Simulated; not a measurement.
# H2Rh2Zr2, r2SCAN: a self-consistent calculation at fixed positions

Program: an electronic-structure code (development build), plane waves with its own PAW datasets. The cell is a known structure type with other elements put in, at an estimated volume. It was generated, and needn't be a real material.

## Input

Lengths are in Å, energies in eV and positions fractional. Keys for the starting density, mixing and convergence are left out.

```yaml
crystal:
  lattice:
    - [3.41350028, 0.0, 0.0]
    - [1.70675063, -5.2277152, 0.0]
    - [0.0, 0.0, -4.11911258]
  atoms:
    - { symbol: H, position: [0.2152, 0.5696, 0.75] }
    - { symbol: H, position: [0.7848, 0.4304, 0.25] }
    - { symbol: Rh, position: [0.571, 0.858, 0.75] }
    - { symbol: Rh, position: [0.429, 0.142, 0.25] }
    - { symbol: Zr, position: [0.86, 0.28, 0.75] }
    - { symbol: Zr, position: [0.14, 0.72, 0.25] }
kpoints:
  mp_grid: { grid: [6, 4, 5], shift: [0.5, 0.5, 0.5] }
magnetization:
  spin_polarized: false
scf:
  occupations: { method: gaussian, width: 0.032 }
  lower_state_search: "off"
hamiltonian:
  pseudopotentials: { kind: paw }
  xc: r2scan
basis:
  ecutwfc: 500
```

## Result

- Free energy: -21255.8199 eV per cell, -3542.6366 eV per atom (its zero depends on the PAW datasets)
- Energy extrapolated to zero smearing: -21255.8197 eV per cell
- Valence electrons: 60
- k-points at the start of the run: 36
- Spin: not polarised

Electrons near each atom are the smooth valence density's integral over a sphere (radii in Å: H 0.66, Rh 1.40, Zr 1.40). The spheres may overlap, only waves up to 11 Å⁻¹ are summed, and the values aren't ionic charges.

| Atom | Electrons |
|---|---|
| H 1 | 0.66 |
| H 2 | 0.66 |
| Rh 3 | 16.65 |
| Rh 4 | 16.65 |
| Zr 5 | 10.11 |
| Zr 6 | 10.11 |

Long-wave Fourier components of the smooth valence density, as its integral over the cell times exp(-iG·r), in electrons:

| h k l | d, Å | Re | Im |
|---|---|---|---|
| 0 1 0 | 5.228 | 13.2 | 0.00 |
| 1 0 0 | 3.245 | -12.2 | 0.00 |
| 1 1 0 | 3.245 | -12.2 | 0.00 |
| 0 1 1 | 3.235 | -5.74 | 0.00 |
| 0 1 -1 | 3.235 | 5.74 | 0.00 |
| 0 2 0 | 2.614 | -12.4 | 0.00 |
| 1 1 1 | 2.549 | 14.1 | 0.00 |
| 1 1 -1 | 2.549 | -14.1 | 0.00 |
| 1 0 1 | 2.549 | -14.1 | 0.00 |
| 1 0 -1 | 2.549 | 14.1 | 0.00 |
| 1 2 0 | 2.439 | -12.4 | 0.00 |
| 1 -1 0 | 2.439 | -12.4 | 0.00 |
| 0 2 1 | 2.207 | -17.0 | 0.00 |
| 0 2 -1 | 2.207 | 17.0 | 0.00 |

This state isn't known to be the ground state.
